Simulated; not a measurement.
# CsClO3, a composed functional: a self-consistent calculation at fixed positions

Program: an electronic-structure code (development build), plane waves with its own PAW datasets. The cell matches entry 3000228 of the Crystallography Open Database, at 1.049 times its volume per atom.

## Input

Lengths are in Å, energies in eV and positions fractional. Keys for the starting density, mixing and convergence are left out.

```yaml
crystal:
  lattice:
    - [3.264041, 1.884496, 2.795907]
    - [-3.264041, 1.884496, 2.795907]
    - [0.0, -3.768992, 2.795907]
  atoms:
    - { symbol: Cs, position: [0.0, 0.0, 0.0] }
    - { symbol: Cl, position: [0.4652, 0.4652, 0.4652] }
    - { symbol: O, position: [0.5216, 0.1505, 0.5216] }
    - { symbol: O, position: [0.5216, 0.5216, 0.1505] }
    - { symbol: O, position: [0.1505, 0.5216, 0.5216] }
kpoints:
  mp_grid: { grid: [4, 4, 4], shift: [0.0, 0.0, 0.0] }
magnetization:
  spin_polarized: false
scf:
  occupations: { method: gaussian, width: 0.0877 }
  lower_state_search: "off"
hamiltonian:
  pseudopotentials: { kind: paw }
  xc: { exchange: { b88: 0.4, rpw86: 0.6 }, correlation: vwn5 }
basis:
  ecutwfc: 420
```

## Result

- Free energy: -8618.9499 eV per cell, -1723.7900 eV per atom (its zero depends on the PAW datasets)
- Energy extrapolated to zero smearing: -8618.9499 eV per cell
- Valence electrons: 34
- k-points at the start of the run: 13
- Spin: not polarised

Electrons near each atom are the smooth valence density's integral over a sphere (radii in Å: Cs 1.40, Cl 1.28, O 0.95). The spheres may overlap, only waves up to 11 Å⁻¹ are summed, and the values aren't ionic charges.

| Atom | Electrons |
|---|---|
| Cs 1 | 6.69 |
| Cl 2 | 8.76 |
| O 3 | 5.86 |
| O 4 | 5.86 |
| O 5 | 5.86 |

Long-wave Fourier components of the smooth valence density, as its integral over the cell times exp(-iG·r), in electrons:

| h k l | d, Å | Re | Im |
|---|---|---|---|
| 0 0 1 | 4.688 | -6.77 | -3.92 |
| 0 1 0 | 4.688 | -6.77 | -3.92 |
| 1 0 0 | 4.688 | -6.77 | -3.92 |
| 0 1 1 | 3.368 | 7.12 | 8.58 |
| 1 1 0 | 3.368 | 7.12 | 8.58 |
| 1 0 1 | 3.368 | 7.12 | 8.58 |
| 1 -1 0 | 3.264 | 5.18 | 0.00 |
| 0 1 -1 | 3.264 | 5.18 | 0.00 |
| 1 0 -1 | 3.264 | 5.18 | 0.00 |
| 1 1 1 | 2.796 | 4.70 | -13.5 |
| 1 -1 -1 | 2.679 | 7.78 | 4.62 |
| 1 1 -1 | 2.679 | 7.78 | -4.62 |
| 1 -1 1 | 2.679 | 7.78 | -4.62 |
| 0 0 2 | 2.344 | 9.21 | -4.78 |

This state isn't known to be the ground state.
